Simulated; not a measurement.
# K2NaF6W, PBE0: a self-consistent calculation at fixed positions

Program: an electronic-structure code (development build), plane waves with its own PAW datasets. The cell is a known structure type with other elements put in, at an estimated volume. It was generated, and needn't be a real material.

## Input

Lengths are in Å, energies in eV and positions fractional. Keys for the starting density, mixing and convergence are left out.

```yaml
crystal:
  lattice:
    - [0.0, 4.266612, 4.266612]
    - [4.266612, 0.0, 4.266612]
    - [4.266612, 4.266612, 0.0]
  atoms:
    - { symbol: K, position: [0.25, 0.25, 0.25] }
    - { symbol: K, position: [0.75, 0.75, 0.75] }
    - { symbol: Na, position: [0.5, 0.5, 0.5] }
    - { symbol: F, position: [0.76, 0.24, 0.24] }
    - { symbol: F, position: [0.24, 0.76, 0.24] }
    - { symbol: F, position: [0.24, 0.76, 0.76] }
    - { symbol: F, position: [0.76, 0.24, 0.76] }
    - { symbol: F, position: [0.24, 0.24, 0.76] }
    - { symbol: F, position: [0.76, 0.76, 0.24] }
    - { symbol: W, position: [0.0, 0.0, 0.0] }
kpoints:
  mp_grid: { grid: [2, 2, 2], shift: [0, 0, 0] }
magnetization:
  spin_polarized: false
scf:
  occupations: { method: fermi_dirac }
hamiltonian:
  pseudopotentials: { kind: paw }
  xc: pbe0
basis:
  ecutwfc: 420
```

## Result

The hybrid ran on the mesh above. Its free energy and density were then corrected to a 4×4×4 mesh, by adding the change that a PBE run showed between the two meshes.

- Free energy: -19803.2819 eV per cell, -1980.3282 eV per atom (its zero depends on the PAW datasets)
- Valence electrons: 83
- k-points at the start of the run: 3
- Spin: not polarised

Electrons near each atom are the smooth valence density's integral over a sphere (radii in Å: K 1.40, Na 1.40, F 0.96, W 1.40). The spheres may overlap, only waves up to 11 Å⁻¹ are summed, and the values aren't ionic charges.

| Atom | Electrons |
|---|---|
| K 1 | 7.79 |
| K 2 | 7.79 |
| Na 3 | 8.55 |
| F 4 | 6.77 |
| F 5 | 6.77 |
| F 6 | 6.77 |
| F 7 | 6.77 |
| F 8 | 6.77 |
| F 9 | 6.77 |
| W 10 | 12.65 |

Long-wave Fourier components of the smooth valence density, as its integral over the cell times exp(-iG·r), in electrons:

| h k l | d, Å | Re | Im |
|---|---|---|---|
| 0 0 1 | 4.927 | 5.22 | 0.00 |
| 0 1 0 | 4.927 | 5.22 | 0.00 |
| 1 0 0 | 4.927 | 5.22 | 0.00 |
| 1 1 1 | 4.927 | 5.22 | 0.00 |
| 0 1 1 | 4.267 | 17.1 | 0.00 |
| 1 0 1 | 4.267 | 17.1 | 0.00 |
| 1 1 0 | 4.267 | 17.1 | 0.00 |
| 1 2 1 | 3.017 | 13.2 | 0.00 |
| 2 1 1 | 3.017 | 13.2 | 0.00 |
| 0 1 -1 | 3.017 | 13.2 | 0.00 |
| 1 0 -1 | 3.017 | 13.2 | 0.00 |
| 1 1 2 | 3.017 | 13.2 | 0.00 |
| 1 -1 0 | 3.017 | 13.2 | 0.00 |
| 0 1 2 | 2.573 | -0.78 | 0.00 |

This state isn't known to be the ground state.
